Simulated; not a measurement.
# Pb2Ir2Cu, r2SCAN: a self-consistent calculation at fixed positions

Program: an electronic-structure code (development build), plane waves with its own PAW datasets. The cell is a crystal's, with a point defect. It was generated, and needn't be a real material.

## Input

Lengths are in Å, energies in eV and positions fractional. Keys for the starting density, mixing and convergence are left out.

```yaml
crystal:
  lattice:
    - [4.227322, -0.088026, 0.03628]
    - [-2.189894, 3.596912, -0.009577]
    - [0.050573, 0.013784, 6.007014]
  atoms:
    - { symbol: Pb, position: [0.336803, 0.664085, 0.235882] }
    - { symbol: Pb, position: [0.681318, 0.335526, 0.740496] }
    - { symbol: Ir, position: [0.984152, 0.987631, 0.998489] }
    - { symbol: Ir, position: [0.998268, 0.996944, 0.49222] }
    - { symbol: Cu, position: [0.396562, 0.721434, 0.702351] }
kpoints:
  mp_grid: { grid: [5, 5, 3], shift: [0.0, 0.0, 0.0] }
magnetization:
  spin_polarized: false
scf:
  occupations: { method: cold, width: 0.2787 }
  lower_state_search: "off"
hamiltonian:
  pseudopotentials: { kind: paw }
  xc: r2scan
basis:
  ecutwfc: 500
```

## Result

- Free energy: -54367.7403 eV per cell, -10873.5481 eV per atom (its zero depends on the PAW datasets)
- Energy extrapolated to zero smearing: -54367.7377 eV per cell
- Valence electrons: 81
- k-points at the start of the run: 38
- Spin: not polarised

Electrons near each atom are the smooth valence density's integral over a sphere (radii in Å: Pb 1.40, Ir 1.40, Cu 1.40). The spheres may overlap, only waves up to 11 Å⁻¹ are summed, and the values aren't ionic charges.

| Atom | Electrons |
|---|---|
| Pb 1 | 12.15 |
| Pb 2 | 12.48 |
| Ir 3 | 15.99 |
| Ir 4 | 16.03 |
| Cu 5 | 19.21 |

Long-wave Fourier components of the smooth valence density, as its integral over the cell times exp(-iG·r), in electrons:

| h k l | d, Å | Re | Im |
|---|---|---|---|
| 0 0 1 | 6.006 | -4.83 | 16.2 |
| 1 -1 0 | 3.700 | 7.28 | 14.8 |
| 1 0 0 | 3.565 | 2.44 | -7.65 |
| 0 1 0 | 3.550 | 11.3 | 16.5 |
| 1 -1 1 | 3.167 | 2.66 | -10.3 |
| 1 -1 -1 | 3.133 | 1.32 | 5.03 |
| 1 0 1 | 3.089 | -1.73 | -8.34 |
| 0 1 1 | 3.063 | -0.15 | -5.57 |
| 0 1 -1 | 3.049 | 1.45 | 0.15 |
| 1 0 -1 | 3.043 | 8.10 | 13.4 |
| 0 0 2 | 3.003 | -6.78 | -9.31 |
| 1 -1 2 | 2.346 | 32.0 | -4.60 |
| 1 -1 -2 | 2.318 | 18.2 | -14.4 |
| 1 0 2 | 2.316 | 23.3 | 14.1 |

This state isn't known to be the ground state.
